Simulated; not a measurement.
# V2F4, a composed functional: a self-consistent calculation at fixed positions

Program: an electronic-structure code (development build), plane waves with its own PAW datasets. The cell is a known structure type with other elements put in, at an estimated volume. It was generated, and needn't be a real material.

## Input

Lengths are in Å, energies in eV and positions fractional. Keys for the starting density, mixing and convergence are left out.

```yaml
crystal:
  lattice:
    - [4.88263307, 0.0, 0.0]
    - [0.0, 4.88263307, 0.0]
    - [0.0, 0.0, 3.33883069]
  atoms:
    - { symbol: V, position: [0.0, 0.0, 0.0] }
    - { symbol: V, position: [0.5, 0.5, 0.5] }
    - { symbol: F, position: [0.31, 0.31, 0.0] }
    - { symbol: F, position: [0.19, 0.81, 0.5] }
    - { symbol: F, position: [0.69, 0.69, 0.0] }
    - { symbol: F, position: [0.81, 0.19, 0.5] }
kpoints:
  mp_grid: { grid: [4, 4, 5], shift: [0.5, 0.5, 0.0] }
magnetization:
  spin_polarized: false
scf:
  occupations: { method: fermi_dirac }
  lower_state_search: "off"
hamiltonian:
  pseudopotentials: { kind: paw }
  xc: { exchange: { slater: 0.75, rpw86: 0.25 }, correlation: vwn5 }
basis:
  ecutwfc: 420
```

## Result

- Free energy: -8977.1657 eV per cell, -1496.1943 eV per atom (its zero depends on the PAW datasets)
- Energy extrapolated to zero smearing: -8976.8968 eV per cell
- Valence electrons: 54
- k-points at the start of the run: 9
- Spin: not polarised

Electrons near each atom are the smooth valence density's integral over a sphere (radii in Å: V 1.40, F 0.96). The spheres may overlap, only waves up to 11 Å⁻¹ are summed, and the values aren't ionic charges.

| Atom | Electrons |
|---|---|
| V 1 | 12.05 |
| V 2 | 12.05 |
| F 3 | 6.69 |
| F 4 | 6.69 |
| F 5 | 6.69 |
| F 6 | 6.69 |

Long-wave Fourier components of the smooth valence density, as its integral over the cell times exp(-iG·r), in electrons:

| h k l | d, Å | Re | Im |
|---|---|---|---|
| 1 1 0 | 3.453 | 21.2 | 0.00 |
| 1 -1 0 | 3.453 | 21.2 | 0.00 |
| 0 1 1 | 2.756 | 8.07 | 0.00 |
| 0 1 -1 | 2.756 | 8.07 | 0.00 |
| 1 0 1 | 2.756 | 8.07 | 0.00 |
| 1 0 -1 | 2.756 | 8.07 | 0.00 |
| 0 2 0 | 2.441 | 0.37 | 0.00 |
| 2 0 0 | 2.441 | 0.37 | 0.00 |
| 1 1 1 | 2.400 | -16.2 | 0.00 |
| 1 1 -1 | 2.400 | -16.2 | 0.00 |
| 1 -1 1 | 2.400 | 16.2 | 0.00 |
| 1 -1 -1 | 2.400 | 16.2 | 0.00 |
| 1 2 0 | 2.184 | 11.1 | 0.00 |
| 1 -2 0 | 2.184 | -11.1 | 0.00 |

This state isn't known to be the ground state.
